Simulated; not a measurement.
# Ru3TmB2, PBE: a self-consistent calculation at fixed positions

Program: an electronic-structure code (development build), plane waves with its own PAW datasets. The cell is strained, with displaced atoms. It was generated, and needn't be a real material.

## Input

Lengths are in Å, energies in eV and positions fractional. Keys for the starting density, mixing and convergence are left out.

```yaml
crystal:
  lattice:
    - [2.774414, 4.667176, -0.008091]
    - [-2.666375, 4.6048, 0.014831]
    - [-0.012643, 0.002146, 2.860194]
  atoms:
    - { symbol: Ru, position: [0.526577, 0.506264, 0.59555] }
    - { symbol: Ru, position: [0.501196, 0.973621, 0.611762] }
    - { symbol: Ru, position: [0.067209, 0.447838, 0.550152] }
    - { symbol: Tm, position: [0.999983, 0.967731, 0.019422] }
    - { symbol: B, position: [0.33535, 0.284453, 0.980243] }
    - { symbol: B, position: [0.665849, 0.667769, 0.087149] }
kpoints:
  mp_grid: { grid: [4, 4, 6], shift: [0.0, 0.0, 0.0] }
magnetization:
  spin_polarized: false
scf:
  occupations: { method: fermi_dirac }
  lower_state_search: "off"
hamiltonian:
  pseudopotentials: { kind: paw }
  xc: pbe
basis:
  ecutwfc: 420
```

## Result

- Free energy: -30858.2895 eV per cell, -5143.0483 eV per atom (its zero depends on the PAW datasets)
- Energy extrapolated to zero smearing: -30858.0837 eV per cell
- Valence electrons: 77
- k-points at the start of the run: 52
- Spin: not polarised

Electrons near each atom are the smooth valence density's integral over a sphere (radii in Å: Ru 1.40, Tm 1.40, B 1.15). The spheres may overlap, only waves up to 11 Å⁻¹ are summed, and the values aren't ionic charges.

| Atom | Electrons |
|---|---|
| Ru 1 | 15.81 |
| Ru 2 | 16.24 |
| Ru 3 | 15.95 |
| Tm 4 | 21.10 |
| B 5 | 4.21 |
| B 6 | 3.63 |

Long-wave Fourier components of the smooth valence density, as its integral over the cell times exp(-iG·r), in electrons:

| h k l | d, Å | Re | Im |
|---|---|---|---|
| 1 0 0 | 4.740 | 3.17 | -3.07 |
| 0 1 0 | 4.645 | 4.93 | 2.11 |
| 1 1 0 | 4.635 | 3.23 | 0.03 |
| 0 0 1 | 2.860 | -5.73 | 11.8 |
| 1 -1 0 | 2.720 | 10.4 | 3.16 |
| 2 1 0 | 2.714 | 9.67 | 12.3 |
| 1 2 0 | 2.660 | 7.29 | 7.82 |
| 1 0 -1 | 2.456 | 17.5 | 10.5 |
| 0 1 1 | 2.444 | 21.0 | 0.53 |
| 1 0 1 | 2.442 | 19.0 | -6.84 |
| 1 1 1 | 2.436 | 20.3 | -0.35 |
| 1 1 -1 | 2.432 | 17.8 | 8.81 |
| 0 1 -1 | 2.427 | 19.5 | 6.72 |
| 2 0 0 | 2.370 | 31.9 | -8.24 |

This state isn't known to be the ground state.
